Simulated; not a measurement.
# Sb4Br4S4, PBE: a self-consistent calculation at fixed positions

Program: an electronic-structure code (development build), plane waves with its own PAW datasets. The cell is strained, with displaced atoms. It was generated, and needn't be a real material.

## Input

Lengths are in Å, energies in eV and positions fractional. Keys for the starting density, mixing and convergence are left out.

```yaml
crystal:
  lattice:
    - [8.302122, -0.012538, 0.165262]
    - [-0.01486, 9.935821, 0.053131]
    - [0.07943, 0.021545, 3.996711]
  atoms:
    - { symbol: Sb, position: [0.113852, 0.147229, 0.258363] }
    - { symbol: Sb, position: [0.880176, 0.873784, 0.652066] }
    - { symbol: Sb, position: [0.625337, 0.363873, 0.220759] }
    - { symbol: Sb, position: [0.393971, 0.63684, 0.803071] }
    - { symbol: Br, position: [0.513073, 0.798041, 0.167893] }
    - { symbol: Br, position: [0.454997, 0.187063, 0.7716] }
    - { symbol: Br, position: [0.014953, 0.685882, 0.272609] }
    - { symbol: Br, position: [0.997816, 0.321808, 0.756387] }
    - { symbol: S, position: [0.839537, 0.019609, 0.267493] }
    - { symbol: S, position: [0.180874, 0.975873, 0.668744] }
    - { symbol: S, position: [0.298113, 0.434503, 0.227645] }
    - { symbol: S, position: [0.663667, 0.532759, 0.74686] }
kpoints:
  mp_grid: { grid: [2, 2, 5], shift: [0.0, 0.5, 0.0] }
magnetization:
  spin_polarized: false
scf:
  occupations: { method: fermi_dirac }
  lower_state_search: "off"
hamiltonian:
  pseudopotentials: { kind: paw }
  xc: pbe
basis:
  ecutwfc: 420
```

## Result

- Free energy: -40681.4091 eV per cell, -3390.1174 eV per atom (its zero depends on the PAW datasets)
- Energy extrapolated to zero smearing: -40681.4077 eV per cell
- Valence electrons: 112
- k-points at the start of the run: 10
- Spin: not polarised

Electrons near each atom are the smooth valence density's integral over a sphere (radii in Å: Sb 1.40, Br 1.40, S 1.32). The spheres may overlap, only waves up to 11 Å⁻¹ are summed, and the values aren't ionic charges.

| Atom | Electrons |
|---|---|
| Sb 1 | 12.92 |
| Sb 2 | 13.20 |
| Sb 3 | 12.82 |
| Sb 4 | 13.01 |
| Br 5 | 6.17 |
| Br 6 | 6.02 |
| Br 7 | 6.07 |
| Br 8 | 6.06 |
| S 9 | 5.57 |
| S 10 | 5.28 |
| S 11 | 5.11 |
| S 12 | 5.33 |

Long-wave Fourier components of the smooth valence density, as its integral over the cell times exp(-iG·r), in electrons:

| h k l | d, Å | Re | Im |
|---|---|---|---|
| 0 1 0 | 9.935 | -0.54 | -1.77 |
| 1 0 0 | 8.297 | 0.95 | -1.07 |
| 1 -1 0 | 6.379 | 28.1 | 1.93 |
| 1 1 0 | 6.358 | 21.9 | -1.99 |
| 0 2 0 | 4.968 | -5.57 | 1.75 |
| 1 -2 0 | 4.268 | 25.9 | 1.22 |
| 1 2 0 | 4.256 | -22.5 | 4.61 |
| 2 0 0 | 4.149 | 12.3 | 0.18 |
| 0 0 1 | 3.994 | -0.86 | -2.06 |
| 2 -1 0 | 3.833 | 24.9 | 1.34 |
| 2 1 0 | 3.824 | -25.9 | 6.36 |
| 0 1 1 | 3.720 | -27.3 | -2.79 |
| 0 1 -1 | 3.692 | 8.64 | -1.95 |
| 1 0 1 | 3.656 | -11.3 | -7.29 |

This state isn't known to be the ground state.
